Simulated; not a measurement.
# Be8Te8, PBE: a self-consistent calculation at fixed positions

Program: an electronic-structure code (development build), plane waves with its own PAW datasets. The cell is strained, with displaced atoms. It was generated, and needn't be a real material.

## Input

Lengths are in Å, energies in eV and positions fractional. Keys for the starting density, mixing and convergence are left out.

```yaml
crystal:
  lattice:
    - [-5.488911, 0.125674, -0.038089]
    - [-2.599737, -5.565349, 2.830995]
    - [2.675916, 5.534389, 8.507243]
  atoms:
    - { symbol: Be, position: [0.029692, 0.965168, 0.017152] }
    - { symbol: Be, position: [0.957237, 0.512514, 0.516395] }
    - { symbol: Be, position: [0.522907, 0.795498, 0.771096] }
    - { symbol: Be, position: [0.79985, 0.618253, 0.114573] }
    - { symbol: Be, position: [0.499153, 0.257043, 0.247024] }
    - { symbol: Be, position: [0.217196, 0.890756, 0.387085] }
    - { symbol: Be, position: [0.750965, 0.120738, 0.61286] }
    - { symbol: Be, position: [0.226742, 0.438308, 0.879858] }
    - { symbol: Te, position: [0.864736, 0.921478, 0.176609] }
    - { symbol: Te, position: [0.89377, 0.41825, 0.683659] }
    - { symbol: Te, position: [0.379652, 0.673327, 0.922177] }
    - { symbol: Te, position: [0.608368, 0.551951, 0.299868] }
    - { symbol: Te, position: [0.373332, 0.128427, 0.460037] }
    - { symbol: Te, position: [0.146019, 0.826533, 0.565853] }
    - { symbol: Te, position: [0.59386, 0.121197, 0.79765] }
    - { symbol: Te, position: [0.149525, 0.313548, 0.056531] }
kpoints:
  mp_grid: { grid: [4, 3, 2], shift: [0.5, 0.5, 0.0] }
magnetization:
  spin_polarized: false
scf:
  occupations: { method: fermi_dirac }
  lower_state_search: "off"
hamiltonian:
  pseudopotentials: { kind: paw }
  xc: pbe
basis:
  ecutwfc: 420
```

## Result

- Free energy: -56581.7384 eV per cell, -3536.3586 eV per atom (its zero depends on the PAW datasets)
- Energy extrapolated to zero smearing: -56581.7382 eV per cell
- Valence electrons: 144
- k-points at the start of the run: 12
- Spin: not polarised

Electrons near each atom are the smooth valence density's integral over a sphere (radii in Å: Be 1.31, Te 1.40). The spheres may overlap, only waves up to 11 Å⁻¹ are summed, and the values aren't ionic charges.

| Atom | Electrons |
|---|---|
| Be 1 | 1.85 |
| Be 2 | 1.91 |
| Be 3 | 1.86 |
| Be 4 | 2.07 |
| Be 5 | 1.92 |
| Be 6 | 2.48 |
| Be 7 | 2.23 |
| Be 8 | 2.49 |
| Te 9 | 14.40 |
| Te 10 | 14.38 |
| Te 11 | 14.46 |
| Te 12 | 14.26 |
| Te 13 | 14.40 |
| Te 14 | 14.33 |
| Te 15 | 14.29 |
| Te 16 | 14.31 |

Long-wave Fourier components of the smooth valence density, as its integral over the cell times exp(-iG·r), in electrons:

| h k l | d, Å | Re | Im |
|---|---|---|---|
| 0 0 1 | 10.101 | -0.42 | 4.53 |
| 0 1 0 | 6.263 | 1.32 | -2.90 |
| 0 1 -1 | 5.616 | -15.9 | 0.34 |
| 0 1 1 | 5.071 | -1.59 | -1.33 |
| 0 0 2 | 5.051 | 0.04 | -6.20 |
| 1 0 0 | 5.019 | -4.33 | -5.55 |
| 1 0 -1 | 4.891 | -4.24 | 1.84 |
| 1 1 -1 | 4.843 | -0.02 | 7.63 |
| 1 1 0 | 4.760 | 1.20 | -1.94 |
| 1 0 1 | 4.181 | 4.10 | 0.02 |
| 0 1 -2 | 4.170 | 8.69 | 5.90 |
| 1 1 -2 | 4.057 | -9.48 | -10.2 |
| 1 0 -2 | 3.968 | 0.50 | -1.62 |
| 1 1 1 | 3.915 | -0.16 | 9.53 |

This state isn't known to be the ground state.
